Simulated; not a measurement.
# Cl8Au4Br, PBE: a self-consistent calculation at fixed positions

Program: an electronic-structure code (development build), plane waves with its own PAW datasets. The cell is a crystal's, with a point defect. It was generated, and needn't be a real material.

## Input

Lengths are in Å, energies in eV and positions fractional. Keys for the starting density, mixing and convergence are left out.

```yaml
crystal:
  lattice:
    - [7.091861, -0.177525, -0.042655]
    - [0.020014, 7.430766, 0.328475]
    - [-2.059043, -0.139701, 6.822417]
  atoms:
    - { symbol: Cl, position: [0.317755, 0.207598, 0.1525] }
    - { symbol: Cl, position: [0.723651, 0.766372, 0.828875] }
    - { symbol: Au, position: [0.08592, 0.224765, 0.349507] }
    - { symbol: Au, position: [0.906673, 0.742463, 0.641642] }
    - { symbol: Cl, position: [0.831574, 0.290234, 0.114352] }
    - { symbol: Cl, position: [0.147903, 0.757, 0.891861] }
    - { symbol: Cl, position: [0.361413, 0.191945, 0.680178] }
    - { symbol: Cl, position: [0.641001, 0.815027, 0.343002] }
    - { symbol: Cl, position: [0.893775, 0.287435, 0.547204] }
    - { symbol: Cl, position: [0.123442, 0.761292, 0.42068] }
    - { symbol: Au, position: [0.465003, 0.509614, 0.259207] }
    - { symbol: Au, position: [0.518973, 0.480963, 0.677356] }
    - { symbol: Br, position: [0.006842, 0.576533, 0.127321] }
kpoints:
  mp_grid: { grid: [3, 3, 3], shift: [0.5, 0.0, 0.0] }
magnetization:
  spin_polarized: false
scf:
  occupations: { method: fermi_dirac }
  lower_state_search: "off"
hamiltonian:
  pseudopotentials: { kind: paw }
  xc: pbe
total_charge: 1
basis:
  ecutwfc: 420
```

## Result

- Free energy: -64018.8129 eV per cell, -4924.5241 eV per atom (its zero depends on the PAW datasets)
- Energy extrapolated to zero smearing: -64018.6919 eV per cell
- Valence electrons: 138
- k-points at the start of the run: 14
- Spin: not polarised

Electrons near each atom are the smooth valence density's integral over a sphere (radii in Å: Cl 1.28, Au 1.40, Br 1.40). The spheres may overlap, only waves up to 11 Å⁻¹ are summed, and the values aren't ionic charges.

| Atom | Electrons |
|---|---|
| Cl 1 | 6.12 |
| Cl 2 | 6.34 |
| Au 3 | 17.94 |
| Au 4 | 18.18 |
| Cl 5 | 6.31 |
| Cl 6 | 6.40 |
| Cl 7 | 6.10 |
| Cl 8 | 6.11 |
| Cl 9 | 6.17 |
| Cl 10 | 6.11 |
| Au 11 | 17.59 |
| Au 12 | 17.60 |
| Br 13 | 5.98 |

Long-wave Fourier components of the smooth valence density, as its integral over the cell times exp(-iG·r), in electrons:

| h k l | d, Å | Re | Im |
|---|---|---|---|
| 0 1 0 | 7.435 | -33.2 | 2.20 |
| 0 0 1 | 6.812 | -26.7 | -6.91 |
| 1 0 0 | 6.780 | 5.27 | -0.85 |
| 1 0 -1 | 5.718 | 11.4 | 0.45 |
| 0 1 1 | 5.063 | -20.4 | 3.19 |
| 1 -1 0 | 5.052 | 41.3 | -7.52 |
| 0 1 -1 | 4.983 | 26.0 | -0.89 |
| 1 1 0 | 4.968 | 5.43 | 1.84 |
| 1 -1 -1 | 4.594 | -47.8 | -4.01 |
| 1 1 -1 | 4.473 | 17.9 | 5.79 |
| 1 0 1 | 4.225 | -21.3 | -4.13 |
| 0 2 0 | 3.718 | -28.0 | -2.94 |
| 1 -1 1 | 3.674 | 9.97 | 0.49 |
| 1 1 1 | 3.672 | -18.6 | 0.55 |

This state isn't known to be the ground state.
